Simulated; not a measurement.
# CaSn, PBEsol: a self-consistent calculation at fixed positions

Program: an electronic-structure code (development build), plane waves with its own PAW datasets. The system is an isolated atom, molecule or cluster in a periodic box.

## Input

Lengths are in Å, energies in eV and positions fractional. Keys for the starting density, mixing and convergence are left out.

```yaml
crystal:
  lattice:
    - [12.917066, 0.0, 0.0]
    - [0.0, 12.917066, 0.0]
    - [0.0, 0.0, 12.917066]
  atoms:
    - { symbol: Ca, position: [0.5, 0.5, 0.323059811], spin: 1.0 }
    - { symbol: Sn, position: [0.5, 0.5, 0.676940189], spin: -1.0 }
kpoints:
  mp_grid: { grid: [1, 1, 1], shift: [0.0, 0.0, 0.0] }
magnetization:
  spin_polarized: true
scf:
  occupations: { method: fermi_dirac }
hamiltonian:
  pseudopotentials: { kind: paw }
  xc: pbesol
basis:
  ecutwfc: 420
```

## Result

- Free energy: -7738.4533 eV per cell, -3869.2267 eV per atom (its zero depends on the PAW datasets)
- Energy extrapolated to zero smearing: -7738.3671 eV per cell
- Valence electrons: 24
- k-points at the start of the run: 1
- Spin: collinear
- Total spin moment of the cell: about -2.0 μB

Electrons near each atom are the smooth valence density's integral over a sphere (radii in Å: Ca 1.40, Sn 1.40). The spheres may overlap, only waves up to 11 Å⁻¹ are summed, and the values aren't ionic charges. The spin moments are the program's own, from other spheres that don't overlap.

| Atom | Electrons | Spin moment, μB |
|---|---|---|
| Ca 1 | 8.19 | 0.06 |
| Sn 2 | 11.99 | -1.54 |

Long-wave Fourier components of the smooth valence density, as its integral over the cell times exp(-iG·r), in electrons:

| h k l | d, Å | Re | Im |
|---|---|---|---|
| 0 0 1 | 12.917 | -10.2 | 3.86 |
| 0 1 0 | 12.917 | -22.9 | 0.00 |
| 1 0 0 | 12.917 | -22.9 | 0.00 |
| 0 1 1 | 9.134 | 9.81 | -3.75 |
| 0 1 -1 | 9.134 | 9.81 | 3.75 |
| 1 0 1 | 9.134 | 9.81 | -3.75 |
| 1 0 -1 | 9.134 | 9.81 | 3.75 |
| 1 1 0 | 9.134 | 22.0 | 0.00 |
| 1 -1 0 | 9.134 | 22.0 | 0.00 |
| 1 1 1 | 7.458 | -9.42 | 3.64 |
| 1 1 -1 | 7.458 | -9.42 | -3.64 |
| 1 -1 1 | 7.458 | -9.42 | 3.64 |
| 1 -1 -1 | 7.458 | -9.42 | -3.64 |
| 0 0 2 | 6.458 | -12.3 | -3.21 |

This state isn't known to be the ground state.
